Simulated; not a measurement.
# Ni3Se2, PBE: a self-consistent calculation at fixed positions

Program: an electronic-structure code (development build), plane waves with its own PAW datasets. The cell is strained, with displaced atoms. It was generated, and needn't be a real material.

## Input

Lengths are in Å, energies in eV and positions fractional. Keys for the starting density, mixing and convergence are left out.

```yaml
crystal:
  lattice:
    - [3.071721, 1.786656, 2.304584]
    - [-3.103384, 1.626428, 2.459494]
    - [-0.154593, -3.532271, 2.467887]
  atoms:
    - { symbol: Ni, position: [0.306767, 0.752874, 0.975707], spin: 2, spin_axis: [0.66893, -0.70018, -0.24956] }
    - { symbol: Ni, position: [0.995107, 0.281959, 0.774475], spin: 2, spin_axis: [0.98292, -0.15508, -0.0991] }
    - { symbol: Ni, position: [0.788024, 0.99845, 0.264851], spin: 2, spin_axis: [0.58365, 0.80293, -0.12109] }
    - { symbol: Se, position: [0.211038, 0.293433, 0.250598] }
    - { symbol: Se, position: [0.766952, 0.729883, 0.792889] }
kpoints:
  mp_grid: { grid: [4, 4, 4], shift: [0.0, 0.5, 0.5] }
magnetization:
  noncollinear: true
  spin_orbit: false
scf:
  occupations: { method: fermi_dirac }
hamiltonian:
  pseudopotentials: { kind: paw }
  xc: pbe
basis:
  ecutwfc: 420
```

## Result

- Free energy: -28457.5141 eV per cell, -5691.5028 eV per atom (its zero depends on the PAW datasets)
- Energy extrapolated to zero smearing: -28457.4729 eV per cell
- Valence electrons: 86
- k-points at the start of the run: 64
- Spin: spinor wavefunctions, with every site's spin moment under 0.01 μB

Electrons near each atom are the smooth valence density's integral over a sphere (radii in Å: Ni 1.38, Se 1.40). The spheres may overlap, only waves up to 11 Å⁻¹ are summed, and the values aren't ionic charges.

| Atom | Electrons |
|---|---|
| Ni 1 | 18.05 |
| Ni 2 | 18.10 |
| Ni 3 | 17.93 |
| Se 4 | 15.45 |
| Se 5 | 15.51 |

Long-wave Fourier components of the smooth valence density, as its integral over the cell times exp(-iG·r), in electrons:

| h k l | d, Å | Re | Im |
|---|---|---|---|
| 0 0 1 | 4.300 | 19.7 | 1.75 |
| 0 1 0 | 4.271 | 7.54 | 0.82 |
| 1 0 0 | 4.222 | 18.2 | 1.31 |
| 1 0 -1 | 3.104 | 3.75 | -19.1 |
| 0 1 1 | 3.094 | -11.6 | -0.35 |
| 1 -1 0 | 3.082 | 7.50 | 34.3 |
| 0 1 -1 | 2.971 | 7.68 | 28.7 |
| 1 1 0 | 2.930 | -7.97 | -4.98 |
| 1 0 1 | 2.929 | -8.63 | -2.85 |
| 1 -1 -1 | 2.594 | -16.4 | 11.5 |
| 1 1 -1 | 2.436 | -16.5 | -4.58 |
| 1 -1 1 | 2.424 | -3.50 | -2.66 |
| 1 1 1 | 2.408 | 32.5 | -10.1 |
| 0 0 2 | 2.150 | -26.4 | 13.1 |

This state isn't known to be the ground state.
